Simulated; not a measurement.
# Ho2Bi2, PBE: a self-consistent calculation at fixed positions

Program: an electronic-structure code (development build), plane waves with its own PAW datasets. The cell is disordered. It was generated, and needn't be a real material.

## Input

Lengths are in Å, energies in eV and positions fractional. Keys for the starting density, mixing and convergence are left out.

```yaml
crystal:
  lattice:
    - [4.33356, 0.674066, -0.22098]
    - [-2.884334, 4.755159, 0.135833]
    - [0.677393, -0.471781, 5.874625]
  atoms:
    - { symbol: Ho, position: [0.709592, 0.479181, 0.505815] }
    - { symbol: Ho, position: [0.625472, 0.996375, 0.848775] }
    - { symbol: Bi, position: [0.122102, 0.990279, 0.264921] }
    - { symbol: Bi, position: [0.212187, 0.485682, 0.089374] }
kpoints:
  mp_grid: { grid: [5, 4, 3], shift: [0.0, 0.0, 0.5] }
magnetization:
  spin_polarized: false
scf:
  occupations: { method: fermi_dirac }
  lower_state_search: "off"
hamiltonian:
  pseudopotentials: { kind: paw }
  xc: pbe
basis:
  ecutwfc: 420
```

## Result

- Free energy: -47428.1588 eV per cell, -11857.0397 eV per atom (its zero depends on the PAW datasets)
- Energy extrapolated to zero smearing: -47427.4601 eV per cell
- Valence electrons: 72
- k-points at the start of the run: 31
- Spin: not polarised

Electrons near each atom are the smooth valence density's integral over a sphere (radii in Å: Ho 1.40, Bi 1.40). The spheres may overlap, only waves up to 11 Å⁻¹ are summed, and the values aren't ionic charges.

| Atom | Electrons |
|---|---|
| Ho 1 | 18.94 |
| Ho 2 | 18.94 |
| Bi 3 | 12.98 |
| Bi 4 | 12.98 |

Long-wave Fourier components of the smooth valence density, as its integral over the cell times exp(-iG·r), in electrons:

| h k l | d, Å | Re | Im |
|---|---|---|---|
| 0 0 1 | 5.900 | 1.80 | -3.61 |
| 0 1 0 | 5.121 | 0.17 | -2.24 |
| 1 0 0 | 4.059 | -5.50 | 9.75 |
| 0 1 -1 | 4.054 | 15.6 | -6.19 |
| 1 -1 0 | 4.004 | -3.61 | -1.68 |
| 0 1 1 | 3.705 | 15.0 | 8.87 |
| 1 -1 1 | 3.449 | -19.6 | 15.6 |
| 1 0 1 | 3.363 | -20.7 | -30.6 |
| 1 0 -1 | 3.325 | 18.2 | 1.14 |
| 1 -1 -1 | 3.192 | 0.59 | 40.6 |
| 0 0 2 | 2.950 | 4.89 | 6.32 |
| 1 1 0 | 2.719 | -1.36 | -0.91 |
| 1 -2 0 | 2.670 | -3.57 | 9.54 |
| 0 1 -2 | 2.663 | -25.0 | -22.5 |

This state isn't known to be the ground state.
